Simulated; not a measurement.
# S4K2Fe2, PBE: a self-consistent calculation at fixed positions

Program: an electronic-structure code (development build), plane waves with its own PAW datasets. The cell is a known structure type with other elements put in, at an estimated volume. It was generated, and needn't be a real material.

## Input

Lengths are in Å, energies in eV and positions fractional. Keys for the starting density, mixing and convergence are left out.

```yaml
crystal:
  lattice:
    - [0.0, 0.0, 5.855317]
    - [6.776987, 0.0, 0.0]
    - [3.388493, 5.871581, -2.927658]
  atoms:
    - { symbol: S, position: [0.865, 0.085, 0.23] }
    - { symbol: S, position: [0.635, 0.915, 0.77] }
    - { symbol: S, position: [0.135, 0.315, 0.77] }
    - { symbol: S, position: [0.365, 0.685, 0.23] }
    - { symbol: K, position: [0.28, 0.72, 0.56] }
    - { symbol: K, position: [0.72, 0.28, 0.44] }
    - { symbol: Fe, position: [0.0, 0.0, 0.0] }
    - { symbol: Fe, position: [0.5, 0.0, 0.0] }
kpoints:
  mp_grid: { grid: [4, 3, 3], shift: [0.0, 0.0, 0.0] }
magnetization:
  spin_polarized: false
scf:
  occupations: { method: fermi_dirac }
  lower_state_search: "off"
hamiltonian:
  pseudopotentials: { kind: paw }
  xc: pbe
basis:
  ecutwfc: 420
```

## Result

- Free energy: -15646.3401 eV per cell, -1955.7925 eV per atom (its zero depends on the PAW datasets)
- Energy extrapolated to zero smearing: -15646.1362 eV per cell
- Valence electrons: 74
- k-points at the start of the run: 14
- Spin: not polarised

Electrons near each atom are the smooth valence density's integral over a sphere (radii in Å: S 1.32, K 1.40, Fe 1.40). The spheres may overlap, only waves up to 11 Å⁻¹ are summed, and the values aren't ionic charges.

| Atom | Electrons |
|---|---|
| S 1 | 5.23 |
| S 2 | 5.23 |
| S 3 | 5.23 |
| S 4 | 5.23 |
| K 5 | 7.96 |
| K 6 | 7.96 |
| Fe 7 | 15.39 |
| Fe 8 | 15.36 |

Long-wave Fourier components of the smooth valence density, as the integral over the cell of the density times exp(-iG·r), in electrons:

| h k l | d, Å | Re | Im |
|---|---|---|---|
| 0 0 1 | 5.872 | 17.5 | 0.00 |
| 0 1 0 | 5.870 | 30.5 | 0.00 |
| 0 1 1 | 5.870 | 30.5 | 0.00 |
| 1 0 0 | 5.240 | -2.63 | 0.00 |
| 1 0 -1 | 5.240 | -2.63 | 0.00 |
| 1 -1 -1 | 4.431 | 13.2 | 0.00 |
| 1 1 0 | 4.431 | 13.2 | 0.00 |
| 1 1 1 | 3.537 | -10.7 | -12.6 |
| 1 -1 -2 | 3.537 | -10.7 | -12.6 |
| 1 1 -1 | 3.537 | -10.7 | 12.6 |
| 1 -1 0 | 3.537 | -10.7 | 12.6 |
| 0 1 2 | 3.390 | 27.7 | 0.00 |
| 0 1 -1 | 3.390 | 27.7 | 0.00 |
| 0 2 1 | 3.389 | 25.2 | 0.00 |

This state isn't known to be the ground state. Spin polarisation was switched off, and a magnetic state may lie much lower.
